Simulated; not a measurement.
# O7As2Mg2, RPBE: a self-consistent calculation at fixed positions

Program: an electronic-structure code (development build), plane waves with its own PAW datasets. The cell is strained, with displaced atoms. It was generated, and needn't be a real material.

## Input

Lengths are in Å, energies in eV and positions fractional. Keys for the starting density, mixing and convergence are left out.

```yaml
crystal:
  lattice:
    - [3.311128, 4.102812, -0.042727]
    - [3.425908, -4.191647, -0.019255]
    - [1.212168, -0.002657, -4.756153]
  atoms:
    - { symbol: O, position: [0.424343, 0.072819, 0.266405] }
    - { symbol: O, position: [0.963228, 0.582489, 0.677953] }
    - { symbol: O, position: [0.588354, 0.897917, 0.691726] }
    - { symbol: O, position: [0.026568, 0.35624, 0.311476] }
    - { symbol: As, position: [0.212111, 0.189758, 0.130034] }
    - { symbol: As, position: [0.775965, 0.796201, 0.873355] }
    - { symbol: O, position: [0.402507, 0.372608, 0.799132] }
    - { symbol: O, position: [0.604499, 0.598005, 0.203699] }
    - { symbol: O, position: [0.016043, 0.012847, 0.974003] }
    - { symbol: Mg, position: [0.337799, 0.658202, 0.532302] }
    - { symbol: Mg, position: [0.695867, 0.331753, 0.510707] }
kpoints:
  mp_grid: { grid: [4, 4, 4], shift: [0.0, 0.0, 0.5] }
magnetization:
  spin_polarized: false
scf:
  occupations: { method: fermi_dirac, width: 0.0218 }
  lower_state_search: "off"
hamiltonian:
  pseudopotentials: { kind: paw }
  xc: rpbe
basis:
  ecutwfc: 420
```

## Result

- Free energy: -17561.4483 eV per cell, -1596.4953 eV per atom (its zero depends on the PAW datasets)
- Energy extrapolated to zero smearing: -17561.4483 eV per cell
- Valence electrons: 92
- k-points at the start of the run: 32
- Spin: not polarised

Electrons near each atom are the smooth valence density's integral over a sphere (radii in Å: O 0.95, As 1.40, Mg 1.40). The spheres may overlap, only waves up to 11 Å⁻¹ are summed, and the values aren't ionic charges.

| Atom | Electrons |
|---|---|
| O 1 | 5.90 |
| O 2 | 5.68 |
| O 3 | 5.97 |
| O 4 | 5.83 |
| As 5 | 17.11 |
| As 6 | 16.29 |
| O 7 | 5.83 |
| O 8 | 5.77 |
| O 9 | 6.00 |
| Mg 10 | 9.69 |
| Mg 11 | 9.77 |

Long-wave Fourier components of the smooth valence density, as the integral over the cell of the density times exp(-iG·r), in electrons:

| h k l | d, Å | Re | Im |
|---|---|---|---|
| 0 1 0 | 5.191 | -2.56 | -1.93 |
| 1 0 0 | 5.054 | -4.56 | 1.31 |
| 0 0 1 | 4.745 | 2.02 | 2.42 |
| 1 -1 0 | 4.146 | 18.4 | 1.37 |
| 0 1 1 | 3.914 | -3.88 | -2.69 |
| 1 0 1 | 3.872 | -5.55 | -2.62 |
| 1 1 0 | 3.256 | -13.9 | -5.61 |
| 0 1 -1 | 3.198 | 34.5 | 1.74 |
| 1 0 -1 | 3.155 | 23.3 | -1.16 |
| 1 -1 1 | 3.131 | 28.6 | -2.96 |
| 1 -1 -1 | 3.113 | 35.1 | -2.57 |
| 1 1 1 | 3.077 | -34.9 | 1.29 |
| 0 2 0 | 2.596 | -10.2 | -0.91 |
| 1 -2 0 | 2.570 | 19.4 | -1.17 |

This state isn't known to be the ground state.
